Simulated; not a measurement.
# Si4Zr2, PBE: a self-consistent calculation at fixed positions

Program: an electronic-structure code (development build), plane waves with its own PAW datasets. The cell is a known structure type with other elements put in, then strained and with its atoms displaced. It was generated, and needn't be a real material.

## Input

Lengths are in Å, energies in eV and positions fractional. Keys for the starting density, mixing and convergence are left out.

```yaml
crystal:
  lattice:
    - [3.70499, -0.00077, 0.001951]
    - [1.854016, -7.328185, 0.009209]
    - [-0.001936, 0.004135, -3.68298]
  atoms:
    - { symbol: Si, position: [0.720712, 0.509883, 0.744006] }
    - { symbol: Si, position: [0.234602, 0.496787, 0.246538] }
    - { symbol: Zr, position: [0.113121, 0.789801, 0.759733] }
    - { symbol: Zr, position: [0.903726, 0.20536, 0.246557] }
    - { symbol: Si, position: [0.433106, 0.132147, 0.739641] }
    - { symbol: Si, position: [0.561181, 0.873406, 0.260021] }
kpoints:
  mp_grid: { grid: [5, 3, 5], shift: [0.0, 0.0, 0.0] }
magnetization:
  spin_polarized: false
scf:
  occupations: { method: tetrahedron }
  lower_state_search: "off"
hamiltonian:
  pseudopotentials: { kind: paw }
  xc: pbe
basis:
  ecutwfc: 420
```

## Result

- Free energy: -10914.5789 eV per cell, -1819.0965 eV per atom (its zero depends on the PAW datasets)
- Valence electrons: 40
- k-points at the start of the run: 38
- Spin: not polarised

Electrons near each atom are the smooth valence density's integral over a sphere (radii in Å: Si 1.40, Zr 1.40). The spheres may overlap, only waves up to 11 Å⁻¹ are summed, and the values aren't ionic charges.

| Atom | Electrons |
|---|---|
| Si 1 | 3.44 |
| Si 2 | 3.43 |
| Zr 3 | 10.28 |
| Zr 4 | 10.25 |
| Si 5 | 3.52 |
| Si 6 | 3.52 |

Long-wave Fourier components of the smooth valence density, as its integral over the cell times exp(-iG·r), in electrons:

| h k l | d, Å | Re | Im |
|---|---|---|---|
| 0 1 0 | 7.328 | 3.47 | 0.15 |
| 0 0 1 | 3.683 | 0.36 | 0.00 |
| 0 2 0 | 3.664 | -9.51 | -0.53 |
| 1 1 0 | 3.592 | 8.44 | -0.45 |
| 1 0 0 | 3.592 | 8.17 | -0.70 |
| 0 1 -1 | 3.294 | 10.9 | 0.50 |
| 0 1 1 | 3.288 | -10.8 | 0.03 |
| 1 2 0 | 2.953 | -5.02 | 0.14 |
| 1 -1 0 | 2.951 | -5.02 | 0.34 |
| 0 2 -1 | 2.600 | 3.12 | 0.29 |
| 0 2 1 | 2.595 | -3.85 | -0.11 |
| 1 1 -1 | 2.574 | 5.47 | -0.24 |
| 1 0 -1 | 2.572 | -4.76 | 0.32 |
| 1 0 1 | 2.571 | 5.53 | -0.65 |

This state isn't known to be the ground state.
